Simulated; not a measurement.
# Ag3Bi3Se6, r2SCAN: a self-consistent calculation at fixed positions

Program: an electronic-structure code (development build), plane waves with its own PAW datasets. The cell matches entry 9011023 of the Crystallography Open Database, at 1.000 times its volume per atom.

## Input

Lengths are in Å, energies in eV and positions fractional. Keys for the starting density, mixing and convergence are left out.

```yaml
crystal:
  lattice:
    - [4.180284, 0.0, 0.0]
    - [-2.090142, 3.620236, 0.0]
    - [0.0, 0.0, 19.671337]
  atoms:
    - { symbol: Ag, position: [0.0, 0.0, 0.0] }
    - { symbol: Bi, position: [0.0, 0.0, 0.5] }
    - { symbol: Ag, position: [0.33333, 0.66667, 0.672] }
    - { symbol: Ag, position: [0.66667, 0.33333, 0.328] }
    - { symbol: Bi, position: [0.33333, 0.66667, 0.163] }
    - { symbol: Bi, position: [0.66667, 0.33333, 0.837] }
    - { symbol: Se, position: [0.0, 0.0, 0.253] }
    - { symbol: Se, position: [0.0, 0.0, 0.747] }
    - { symbol: Se, position: [0.33333, 0.66667, 0.926] }
    - { symbol: Se, position: [0.66667, 0.33333, 0.074] }
    - { symbol: Se, position: [0.33333, 0.66667, 0.406] }
    - { symbol: Se, position: [0.66667, 0.33333, 0.594] }
kpoints:
  mp_grid: { grid: [5, 5, 1], shift: [0.0, 0.0, 0.0] }
magnetization:
  spin_polarized: false
scf:
  occupations: { method: fermi_dirac, width: 0.1275 }
  lower_state_search: "off"
hamiltonian:
  pseudopotentials: { kind: paw }
  xc: r2scan
basis:
  ecutwfc: 500
```

## Result

- Free energy: -92917.3801 eV per cell, -7743.1150 eV per atom (its zero depends on the PAW datasets)
- Energy extrapolated to zero smearing: -92917.3638 eV per cell
- Valence electrons: 198
- k-points at the start of the run: 5
- Spin: not polarised

Electrons near each atom are the smooth valence density's integral over a sphere (radii in Å: Ag 1.40, Bi 1.40, Se 1.40). The spheres may overlap, only waves up to 11 Å⁻¹ are summed, and the values aren't ionic charges.

| Atom | Electrons |
|---|---|
| Ag 1 | 17.96 |
| Bi 2 | 12.59 |
| Ag 3 | 17.93 |
| Ag 4 | 17.93 |
| Bi 5 | 12.62 |
| Bi 6 | 12.62 |
| Se 7 | 15.00 |
| Se 8 | 15.00 |
| Se 9 | 15.01 |
| Se 10 | 15.01 |
| Se 11 | 14.96 |
| Se 12 | 14.96 |

Long-wave Fourier components of the smooth valence density, as its integral over the cell times exp(-iG·r), in electrons:

| h k l | d, Å | Re | Im |
|---|---|---|---|
| 0 0 1 | 19.671 | 3.08 | 0.00 |
| 0 0 2 | 9.836 | -1.61 | 0.00 |
| 0 0 3 | 6.557 | 26.2 | 0.00 |
| 0 0 4 | 4.918 | 2.11 | 0.00 |
| 0 0 5 | 3.934 | -0.93 | 0.00 |
| 1 0 1 | 3.560 | 11.3 | 0.00 |
| 1 0 -1 | 3.560 | -0.14 | 0.00 |
| 0 1 1 | 3.560 | -0.14 | 0.00 |
| 0 1 -1 | 3.560 | 11.3 | 0.00 |
| 1 -1 1 | 3.560 | -0.14 | 0.00 |
| 1 -1 -1 | 3.560 | 11.3 | 0.00 |
| 1 0 2 | 3.397 | 1.09 | 0.00 |
| 1 0 -2 | 3.397 | -2.56 | 0.00 |
| 0 1 2 | 3.397 | -2.56 | 0.00 |

This state isn't known to be the ground state.
